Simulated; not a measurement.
# O6La2V, a composed functional: a self-consistent calculation at fixed positions

Program: an electronic-structure code (development build), plane waves with its own PAW datasets. The cell is a known structure type with other elements put in, at an estimated volume. It was generated, and needn't be a real material.

## Input

Lengths are in Å, energies in eV and positions fractional. Keys for the starting density, mixing and convergence are left out.

```yaml
crystal:
  lattice:
    - [0.0, 4.06685659, 0.0]
    - [4.06685659, 0.0, 0.0]
    - [2.03342829, 2.03342829, -7.95170518]
  atoms:
    - { symbol: O, position: [0.31, 0.31, 0.88] }
    - { symbol: O, position: [0.69, 0.19, 0.12] }
    - { symbol: O, position: [0.81, 0.81, 0.88] }
    - { symbol: O, position: [0.19, 0.69, 0.12] }
    - { symbol: O, position: [0.75, 0.25, 0.5] }
    - { symbol: O, position: [0.25, 0.75, 0.5] }
    - { symbol: La, position: [0.174, 0.174, 0.652] }
    - { symbol: La, position: [0.826, 0.826, 0.348] }
    - { symbol: V, position: [0.5, 0.5, 0.0] }
kpoints:
  mp_grid: { grid: [5, 5, 3], shift: [0.5, 0.5, 0.5] }
magnetization:
  spin_polarized: false
scf:
  occupations: { method: fermi_dirac, width: 0.0767 }
  lower_state_search: "off"
hamiltonian:
  pseudopotentials: { kind: paw }
  xc: { exchange: b88, correlation: lyp }
basis:
  ecutwfc: 420
```

## Result

- Free energy: -18883.5657 eV per cell, -2098.1740 eV per atom (its zero depends on the PAW datasets)
- Energy extrapolated to zero smearing: -18883.4949 eV per cell
- Valence electrons: 71
- k-points at the start of the run: 24
- Spin: not polarised

Electrons near each atom are the smooth valence density's integral over a sphere (radii in Å: O 0.95, La 1.40, V 1.40). The spheres may overlap, only waves up to 11 Å⁻¹ are summed, and the values aren't ionic charges.

| Atom | Electrons |
|---|---|
| O 1 | 5.68 |
| O 2 | 5.68 |
| O 3 | 5.68 |
| O 4 | 5.68 |
| O 5 | 5.73 |
| O 6 | 5.73 |
| La 7 | 8.39 |
| La 8 | 8.39 |
| V 9 | 14.59 |

Long-wave Fourier components of the smooth valence density, as its integral over the cell times exp(-iG·r), in electrons:

| h k l | d, Å | Re | Im |
|---|---|---|---|
| 0 0 1 | 7.952 | 6.52 | 0.00 |
| 0 0 2 | 3.976 | 17.6 | 0.00 |
| 0 1 0 | 3.940 | -4.14 | 0.00 |
| 1 0 0 | 3.940 | -4.14 | 0.00 |
| 0 1 1 | 3.940 | -4.14 | 0.00 |
| 1 0 1 | 3.940 | -4.14 | 0.00 |
| 0 1 2 | 3.227 | -17.7 | 0.00 |
| 0 1 -1 | 3.227 | -17.7 | 0.00 |
| 1 0 2 | 3.227 | -17.7 | 0.00 |
| 1 0 -1 | 3.227 | -17.7 | 0.00 |
| 1 -1 0 | 2.876 | 6.63 | 0.00 |
| 1 1 1 | 2.876 | 6.63 | 0.00 |
| 1 1 0 | 2.704 | 12.2 | 11.6 |
| 1 1 2 | 2.704 | 12.2 | -11.6 |

This state isn't known to be the ground state.
